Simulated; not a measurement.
# AlP, revPBE with spin-orbit coupling: a self-consistent calculation at fixed positions

Program: an electronic-structure code (development build), plane waves with its own PAW datasets. The cell is a known structure type with other elements put in, at an estimated volume, with no exact symmetry. It was generated, and needn't be a real material.

## Input

Lengths are in Å, energies in eV and positions fractional. Keys for the starting density, mixing and convergence are left out.

```yaml
crystal:
  lattice:
    - [0.02358069, 2.77061977, 2.75716829]
    - [2.81390731, -0.00235282, 2.78310081]
    - [2.80190654, 2.78455152, 0.00964894]
  atoms:
    - { symbol: Al, position: [0.996896, 0.019748, 0.988311] }
    - { symbol: P, position: [0.293908, 0.232039, 0.263103] }
kpoints:
  mp_grid: { grid: [6, 6, 6], shift: [0.0, 0.5, 0.0] }
magnetization:
  noncollinear: true
  spin_orbit: true
scf:
  occupations: { method: fermi_dirac }
hamiltonian:
  pseudopotentials: { kind: paw_fr }
  xc: revpbe
basis:
  ecutwfc: 420
```

## Result

- Free energy: -1298.6942 eV per cell, -649.3471 eV per atom (its zero depends on the PAW datasets)
- Energy extrapolated to zero smearing: -1298.6942 eV per cell
- Valence electrons: 8
- k-points at the start of the run: 108
- Spin: spinor wavefunctions, with every site's spin moment under 0.01 μB

Electrons near each atom are the smooth valence density's integral over a sphere (radii in Å: Al 1.40, P 1.39). The spheres may overlap, only waves up to 11 Å⁻¹ are summed, and the values aren't ionic charges.

| Atom | Electrons |
|---|---|
| Al 1 | 2.24 |
| P 2 | 4.72 |

Long-wave Fourier components of the smooth valence density, as its integral over the cell times exp(-iG·r), in electrons:

| h k l | d, Å | Re | Im |
|---|---|---|---|
| 0 1 0 | 3.226 | 0.87 | -2.21 |
| 1 1 1 | 3.222 | 1.15 | 2.06 |
| 0 0 1 | 3.207 | 0.43 | -2.10 |
| 1 0 0 | 3.186 | 0.00 | -2.04 |
| 0 1 1 | 2.796 | -1.21 | -0.07 |
| 1 0 1 | 2.779 | -1.09 | 0.58 |
| 1 1 0 | 2.765 | -1.16 | 0.21 |
| 1 2 1 | 1.979 | 0.21 | -0.03 |
| 1 1 2 | 1.975 | 0.14 | -0.08 |
| 1 -1 0 | 1.967 | 0.10 | -0.10 |
| 0 1 -1 | 1.966 | 0.14 | 0.06 |
| 2 1 1 | 1.954 | 0.07 | -0.10 |
| 1 0 -1 | 1.954 | 0.02 | -0.03 |
| 1 2 2 | 1.690 | -0.15 | 0.13 |

This state isn't known to be the ground state.
